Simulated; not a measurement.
# Tb4Pt4Ga4, BLYP: a self-consistent calculation at fixed positions

Program: an electronic-structure code (development build), plane waves with its own PAW datasets. The cell matches entry 1528014 of the Crystallography Open Database, at 1.040 times its volume per atom.

## Input

Lengths are in Å, energies in eV and positions fractional. Keys for the starting density, mixing and convergence are left out.

```yaml
crystal:
  lattice:
    - [6.97734223, 0.0, 0.0]
    - [0.0, 4.45670516, 0.0]
    - [0.0, 0.0, 7.72097069]
  atoms:
    - { symbol: Tb, position: [0.975, 0.25, 0.697] }
    - { symbol: Tb, position: [0.525, 0.75, 0.197] }
    - { symbol: Tb, position: [0.475, 0.25, 0.803] }
    - { symbol: Tb, position: [0.025, 0.75, 0.303] }
    - { symbol: Pt, position: [0.215, 0.25, 0.107] }
    - { symbol: Pt, position: [0.285, 0.75, 0.607] }
    - { symbol: Pt, position: [0.715, 0.25, 0.393] }
    - { symbol: Pt, position: [0.785, 0.75, 0.893] }
    - { symbol: Ga, position: [0.327, 0.25, 0.415] }
    - { symbol: Ga, position: [0.173, 0.75, 0.915] }
    - { symbol: Ga, position: [0.827, 0.25, 0.085] }
    - { symbol: Ga, position: [0.673, 0.75, 0.585] }
kpoints:
  mp_grid: { grid: [3, 4, 3], shift: [0.5, 0.5, 0.0] }
magnetization:
  spin_polarized: false
scf:
  occupations: { method: fermi_dirac, width: 0.0742 }
hamiltonian:
  pseudopotentials: { kind: paw }
  xc: blyp
basis:
  ecutwfc: 420
```

## Result

- Free energy: -105221.9625 eV per cell, -8768.4969 eV per atom (its zero depends on the PAW datasets)
- Energy extrapolated to zero smearing: -105221.5740 eV per cell
- Valence electrons: 200
- k-points at the start of the run: 8
- Spin: not polarised

Electrons near each atom are the smooth valence density's integral over a sphere (radii in Å: Tb 1.40, Pt 1.40, Ga 1.40). The spheres may overlap, only waves up to 11 Å⁻¹ are summed, and the values aren't ionic charges.

| Atom | Electrons |
|---|---|
| Tb 1 | 16.97 |
| Tb 2 | 16.97 |
| Tb 3 | 16.97 |
| Tb 4 | 16.97 |
| Pt 5 | 17.12 |
| Pt 6 | 17.12 |
| Pt 7 | 17.12 |
| Pt 8 | 17.12 |
| Ga 9 | 12.22 |
| Ga 10 | 12.22 |
| Ga 11 | 12.22 |
| Ga 12 | 12.22 |

Long-wave Fourier components of the smooth valence density, as its integral over the cell times exp(-iG·r), in electrons:

| h k l | d, Å | Re | Im |
|---|---|---|---|
| 1 0 1 | 5.177 | 8.23 | 0.00 |
| 1 0 -1 | 5.177 | 8.23 | 0.00 |
| 0 0 2 | 3.861 | -11.7 | 0.00 |
| 0 1 1 | 3.860 | -1.92 | 0.00 |
| 0 1 -1 | 3.860 | 1.92 | 0.00 |
| 2 0 0 | 3.489 | -17.9 | 0.00 |
| 1 0 2 | 3.378 | -11.0 | 0.00 |
| 1 0 -2 | 3.378 | 11.0 | 0.00 |
| 1 1 1 | 3.377 | -9.89 | 0.00 |
| 1 1 -1 | 3.377 | -9.89 | 0.00 |
| 1 -1 1 | 3.377 | 9.89 | 0.00 |
| 1 -1 -1 | 3.377 | 9.89 | 0.00 |
| 2 0 1 | 3.179 | -10.6 | 0.00 |
| 2 0 -1 | 3.179 | 10.6 | 0.00 |

A later search on this cell and these settings reached a state 8.1 meV per atom lower, so the state above isn't the ground state.
